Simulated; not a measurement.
# Rh3Pa, HSE06: a self-consistent calculation at fixed positions

Program: an electronic-structure code (development build), plane waves with its own PAW datasets. The cell is a crystal's, with a point defect. It was generated, and needn't be a real material.

## Input

Lengths are in Å, energies in eV and positions fractional. Keys for the starting density, mixing and convergence are left out.

```yaml
crystal:
  lattice:
    - [4.060307, 0.033625, -0.025603]
    - [0.033625, 4.093446, 0.030443]
    - [-0.025603, 0.030443, 4.003717]
  atoms:
    - { symbol: Rh, position: [0.958544, 0.547492, 0.465706] }
    - { symbol: Pa, position: [0.521925, 0.03717, 0.468726] }
    - { symbol: Rh, position: [0.473844, 0.515996, 0.960718] }
    - { symbol: Rh, position: [0.970499, 0.98938, 0.954025] }
kpoints:
  mp_grid: { grid: [3, 3, 3], shift: [0, 0, 0] }
magnetization:
  spin_polarized: false
scf:
  occupations: { method: methfessel_paxton, width: 0.0158 }
hamiltonian:
  pseudopotentials: { kind: paw }
  xc: hse06
basis:
  ecutwfc: 420
```

## Result

The hybrid ran on the mesh above. Its free energy and density were then corrected to a 5×5×5 mesh, by adding the change that a PBE run showed between the two meshes.

- Free energy: -32866.7244 eV per cell, -8216.6811 eV per atom (its zero depends on the PAW datasets)
- Valence electrons: 64
- k-points at the start of the run: 14
- Spin: not polarised

Electrons near each atom are the smooth valence density's integral over a sphere (radii in Å: Rh 1.40, Pa 1.40). The spheres may overlap, only waves up to 11 Å⁻¹ are summed, and the values aren't ionic charges.

| Atom | Electrons |
|---|---|
| Rh 1 | 16.50 |
| Pa 2 | 9.86 |
| Rh 3 | 16.45 |
| Rh 4 | 16.50 |

Long-wave Fourier components of the smooth valence density, as its integral over the cell times exp(-iG·r), in electrons:

| h k l | d, Å | Re | Im |
|---|---|---|---|
| 0 1 0 | 4.093 | -5.56 | 4.39 |
| 1 0 0 | 4.060 | 5.53 | 4.69 |
| 0 0 1 | 4.003 | 5.49 | 2.75 |
| 1 1 0 | 2.906 | 6.08 | 5.28 |
| 0 1 1 | 2.884 | 5.57 | 1.38 |
| 1 0 -1 | 2.869 | -6.36 | -2.10 |
| 1 -1 0 | 2.858 | 7.29 | -1.91 |
| 0 1 -1 | 2.840 | 5.52 | -2.14 |
| 1 0 1 | 2.832 | -5.25 | -3.90 |
| 1 1 1 | 2.354 | 25.8 | 7.87 |
| 1 1 -1 | 2.350 | 26.7 | -5.29 |
| 1 -1 -1 | 2.348 | 26.9 | 1.29 |
| 1 -1 1 | 2.305 | 22.6 | 13.6 |
| 0 2 0 | 2.046 | 20.7 | -5.04 |

This state isn't known to be the ground state.
